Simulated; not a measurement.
# Yb4Hf2, PBE: a self-consistent calculation at fixed positions

Program: an electronic-structure code (development build), plane waves with its own PAW datasets. The cell is a known structure type with other elements put in, at an estimated volume. It was generated, and needn't be a real material.

## Input

Lengths are in Å, energies in eV and positions fractional. Keys for the starting density, mixing and convergence are left out.

```yaml
crystal:
  lattice:
    - [0.0, 4.15282529, 4.15282529]
    - [4.15282529, 0.0, 4.15282529]
    - [4.15282529, 4.15282529, 0.0]
  atoms:
    - { symbol: Yb, position: [0.625, 0.625, 0.625], spin: 1.0 }
    - { symbol: Yb, position: [0.125, 0.625, 0.625], spin: 1.0 }
    - { symbol: Yb, position: [0.625, 0.625, 0.125], spin: 1.0 }
    - { symbol: Yb, position: [0.625, 0.125, 0.625], spin: 1.0 }
    - { symbol: Hf, position: [0.0, 0.0, 0.0] }
    - { symbol: Hf, position: [0.25, 0.25, 0.25] }
kpoints:
  mp_grid: { grid: [4, 4, 4], shift: [0.0, 0.0, 0.0] }
magnetization:
  spin_polarized: true
scf:
  occupations: { method: fermi_dirac }
hamiltonian:
  pseudopotentials: { kind: paw }
  xc: pbe
basis:
  ecutwfc: 420
```

## Result

- Free energy: -86618.6589 eV per cell, -14436.4431 eV per atom (its zero depends on the PAW datasets)
- Energy extrapolated to zero smearing: -86618.4322 eV per cell
- Valence electrons: 148
- k-points at the start of the run: 8
- Spin: collinear, with every site's spin moment under 0.01 μB

Electrons near each atom are the smooth valence density's integral over a sphere (radii in Å: Yb 1.40, Hf 1.40). The spheres may overlap, only waves up to 11 Å⁻¹ are summed, and the values aren't ionic charges.

| Atom | Electrons |
|---|---|
| Yb 1 | 22.38 |
| Yb 2 | 22.38 |
| Yb 3 | 22.38 |
| Yb 4 | 22.38 |
| Hf 5 | 23.72 |
| Hf 6 | 23.72 |

Long-wave Fourier components of the smooth valence density, as its integral over the cell times exp(-iG·r), in electrons:

| h k l | d, Å | Re | Im |
|---|---|---|---|
| 0 0 1 | 4.795 | -6.88 | 6.88 |
| 0 1 0 | 4.795 | -6.88 | 6.88 |
| 1 0 0 | 4.795 | -6.88 | 6.88 |
| 1 1 1 | 4.795 | -6.88 | -6.88 |
| 0 1 -1 | 2.937 | 34.2 | 0.00 |
| 1 0 -1 | 2.937 | 34.2 | 0.00 |
| 1 1 2 | 2.937 | 34.2 | 0.00 |
| 1 2 1 | 2.937 | 34.2 | 0.00 |
| 1 -1 0 | 2.937 | 34.2 | 0.00 |
| 2 1 1 | 2.937 | 34.2 | 0.00 |
| 0 1 2 | 2.504 | 35.6 | 35.6 |
| 0 2 1 | 2.504 | 35.6 | 35.6 |
| 1 0 2 | 2.504 | 35.6 | 35.6 |
| 1 1 -1 | 2.504 | 35.6 | -35.6 |

This state isn't known to be the ground state.
